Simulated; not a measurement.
# FeAsCu, r2SCAN: a self-consistent calculation at fixed positions

Program: an electronic-structure code (development build), plane waves with its own PAW datasets. The cell is a known structure type with other elements put in, at an estimated volume. It was generated, and needn't be a real material.

## Input

Lengths are in Å, energies in eV and positions fractional. Keys for the starting density, mixing and convergence are left out.

```yaml
crystal:
  lattice:
    - [0.0, 2.917486, 2.917486]
    - [2.917486, 0.0, 2.917486]
    - [2.917486, 2.917486, 0.0]
  atoms:
    - { symbol: Fe, position: [0.5, 0.5, 0.5] }
    - { symbol: As, position: [0.25, 0.25, 0.25] }
    - { symbol: Cu, position: [0.0, 0.0, 0.0] }
kpoints:
  mp_grid: { grid: [5, 5, 5], shift: [0.0, 0.0, 0.0] }
magnetization:
  spin_polarized: false
scf:
  occupations: { method: fermi_dirac }
  lower_state_search: "off"
hamiltonian:
  pseudopotentials: { kind: paw }
  xc: r2scan
basis:
  ecutwfc: 500
```

## Result

- Free energy: -15980.1409 eV per cell, -5326.7136 eV per atom (its zero depends on the PAW datasets)
- Energy extrapolated to zero smearing: -15980.0892 eV per cell
- Valence electrons: 50
- k-points at the start of the run: 10
- Spin: not polarised

Electrons near each atom are the smooth valence density's integral over a sphere (radii in Å: Fe 1.40, As 1.40, Cu 1.40). The spheres may overlap, only waves up to 11 Å⁻¹ are summed, and the values aren't ionic charges.

| Atom | Electrons |
|---|---|
| Fe 1 | 15.56 |
| As 2 | 14.42 |
| Cu 3 | 18.56 |

Long-wave Fourier components of the smooth valence density, as the integral over the cell of the density times exp(-iG·r), in electrons:

| h k l | d, Å | Re | Im |
|---|---|---|---|
| 0 0 1 | 3.369 | 3.11 | -10.8 |
| 0 1 0 | 3.369 | 3.11 | -10.8 |
| 1 0 0 | 3.369 | 3.11 | -10.8 |
| 1 1 1 | 3.369 | 3.11 | 10.8 |
| 0 1 1 | 2.917 | 15.8 | 0.00 |
| 1 0 1 | 2.917 | 15.8 | 0.00 |
| 1 1 0 | 2.917 | 15.8 | 0.00 |
| 0 1 -1 | 2.063 | 27.7 | 0.00 |
| 1 0 -1 | 2.063 | 27.7 | 0.00 |
| 1 1 2 | 2.063 | 27.7 | 0.00 |
| 1 2 1 | 2.063 | 27.7 | 0.00 |
| 1 -1 0 | 2.063 | 27.7 | 0.00 |
| 2 1 1 | 2.063 | 27.7 | 0.00 |
| 0 1 2 | 1.759 | 2.86 | 6.12 |

This state isn't known to be the ground state. Spin polarisation was switched off, and a magnetic state may lie much lower.
